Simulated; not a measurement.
# Pd2Lu2, PBE: a self-consistent calculation at fixed positions

Program: an electronic-structure code (development build), plane waves with its own PAW datasets. The cell is a slab in vacuum. It was generated, and needn't be a real material.

## Input

Lengths are in Å, energies in eV and positions fractional. Keys for the starting density, mixing and convergence are left out.

```yaml
crystal:
  lattice:
    - [3.483055, 0.0, 0.0]
    - [0.000532, -3.571336, 0.0]
    - [0.0, 0.0, 18.72789]
  atoms:
    - { symbol: Pd, position: [0.494504, 0.452768, 0.138051] }
    - { symbol: Pd, position: [0.471069, 0.464997, 0.326908] }
    - { symbol: Lu, position: [0.983816, 0.98659, 0.037002] }
    - { symbol: Lu, position: [0.009791, 0.939065, 0.234273] }
kpoints:
  mp_grid: { grid: [5, 5, 1], shift: [0.0, 0.0, 0.0] }
magnetization:
  spin_polarized: false
scf:
  occupations: { method: fermi_dirac }
  lower_state_search: "off"
hamiltonian:
  pseudopotentials: { kind: paw }
  xc: pbe
basis:
  ecutwfc: 420
```

## Result

- Free energy: -43411.3793 eV per cell, -10852.8448 eV per atom (its zero depends on the PAW datasets)
- Energy extrapolated to zero smearing: -43411.3315 eV per cell
- Valence electrons: 86
- k-points at the start of the run: 13
- Spin: not polarised

Electrons near each atom are the smooth valence density's integral over a sphere (radii in Å: Pd 1.40, Lu 1.40). The spheres may overlap, only waves up to 11 Å⁻¹ are summed, and the values aren't ionic charges.

| Atom | Electrons |
|---|---|
| Pd 1 | 17.21 |
| Pd 2 | 17.07 |
| Lu 3 | 22.68 |
| Lu 4 | 22.76 |

Long-wave Fourier components of the smooth valence density, as its integral over the cell times exp(-iG·r), in electrons:

| h k l | d, Å | Re | Im |
|---|---|---|---|
| 0 0 1 | 18.728 | 29.6 | -59.6 |
| 0 0 2 | 9.364 | -14.7 | -18.2 |
| 0 0 3 | 6.243 | 12.7 | 0.67 |
| 0 0 4 | 4.682 | 12.2 | -18.0 |
| 0 0 5 | 3.746 | 2.54 | -11.9 |
| 0 1 0 | 3.571 | 10.5 | 1.85 |
| 0 1 1 | 3.508 | 19.2 | 0.35 |
| 0 1 -1 | 3.508 | 15.5 | 1.72 |
| 1 0 0 | 3.483 | 11.1 | -2.08 |
| 1 0 1 | 3.424 | 13.9 | 0.95 |
| 1 0 -1 | 3.424 | 20.0 | 3.99 |
| 0 1 2 | 3.337 | 9.19 | -12.7 |
| 0 1 -2 | 3.337 | 7.95 | 6.52 |
| 1 0 2 | 3.264 | 9.32 | -5.23 |

This state isn't known to be the ground state.
